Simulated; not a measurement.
# Ni2La3N3B2, PBEsol: a self-consistent calculation at fixed positions

Program: an electronic-structure code (development build), plane waves with its own PAW datasets. The cell matches entry 1510743 of the Crystallography Open Database, at 0.987 times its volume per atom.

## Input

Lengths are in Å, energies in eV and positions fractional. Keys for the starting density, mixing and convergence are left out.

```yaml
crystal:
  lattice:
    - [-1.85656435, 1.85656435, 10.28825338]
    - [1.85656435, -1.85656435, 10.28825338]
    - [1.85656435, 1.85656435, -10.28825338]
  atoms:
    - { symbol: Ni, position: [0.25, 0.75, 0.5] }
    - { symbol: Ni, position: [0.75, 0.25, 0.5] }
    - { symbol: La, position: [0.628, 0.628, 0.0] }
    - { symbol: La, position: [0.372, 0.372, 0.0] }
    - { symbol: "N", position: [0.133, 0.133, 0.0] }
    - { symbol: "N", position: [0.867, 0.867, 0.0] }
    - { symbol: "N", position: [0.5, 0.5, 0.0] }
    - { symbol: La, position: [0.0, 0.0, 0.0] }
    - { symbol: B, position: [0.221, 0.221, 0.0] }
    - { symbol: B, position: [0.779, 0.779, 0.0] }
kpoints:
  mp_grid: { grid: [5, 5, 7], shift: [0.0, 0.0, 0.0] }
magnetization:
  spin_polarized: true
scf:
  occupations: { method: fermi_dirac, width: 0.1418 }
hamiltonian:
  pseudopotentials: { kind: paw }
  xc: pbesol
basis:
  ecutwfc: 420
```

## Result

- Free energy: -31543.2865 eV per cell, -3154.3287 eV per atom (its zero depends on the PAW datasets)
- Energy extrapolated to zero smearing: -31543.1960 eV per cell
- Valence electrons: 90
- k-points at the start of the run: 54
- Spin: collinear, with every site's spin moment under 0.01 μB

Electrons near each atom are the smooth valence density's integral over a sphere (radii in Å: Ni 1.38, La 1.40, N 1.02, B 1.15). The spheres may overlap, only waves up to 11 Å⁻¹ are summed, and the values aren't ionic charges.

| Atom | Electrons |
|---|---|
| Ni 1 | 18.58 |
| Ni 2 | 18.58 |
| La 3 | 8.33 |
| La 4 | 8.33 |
| N 5 | 4.72 |
| N 6 | 4.72 |
| N 7 | 4.70 |
| La 8 | 8.32 |
| B 9 | 3.21 |
| B 10 | 3.21 |

Long-wave Fourier components of the smooth valence density, as its integral over the cell times exp(-iG·r), in electrons:

| h k l | d, Å | Re | Im |
|---|---|---|---|
| 1 1 -1 | 10.288 | -27.2 | 0.00 |
| 2 2 -2 | 5.144 | 24.2 | 0.00 |
| 0 1 -1 | 3.654 | -0.20 | 0.00 |
| 0 1 0 | 3.654 | -0.20 | 0.00 |
| 1 0 0 | 3.654 | -0.20 | 0.00 |
| 1 0 -1 | 3.654 | -0.20 | 0.00 |
| 3 3 -3 | 3.429 | -18.2 | 0.00 |
| 1 2 -1 | 3.265 | 0.34 | 0.00 |
| 1 2 -2 | 3.265 | 0.34 | 0.00 |
| 2 1 -1 | 3.265 | 0.34 | 0.00 |
| 2 1 -2 | 3.265 | 0.34 | 0.00 |
| 2 3 -2 | 2.757 | 3.09 | 0.00 |
| 2 3 -3 | 2.757 | 3.09 | 0.00 |
| 3 2 -2 | 2.757 | 3.09 | 0.00 |

This state isn't known to be the ground state.
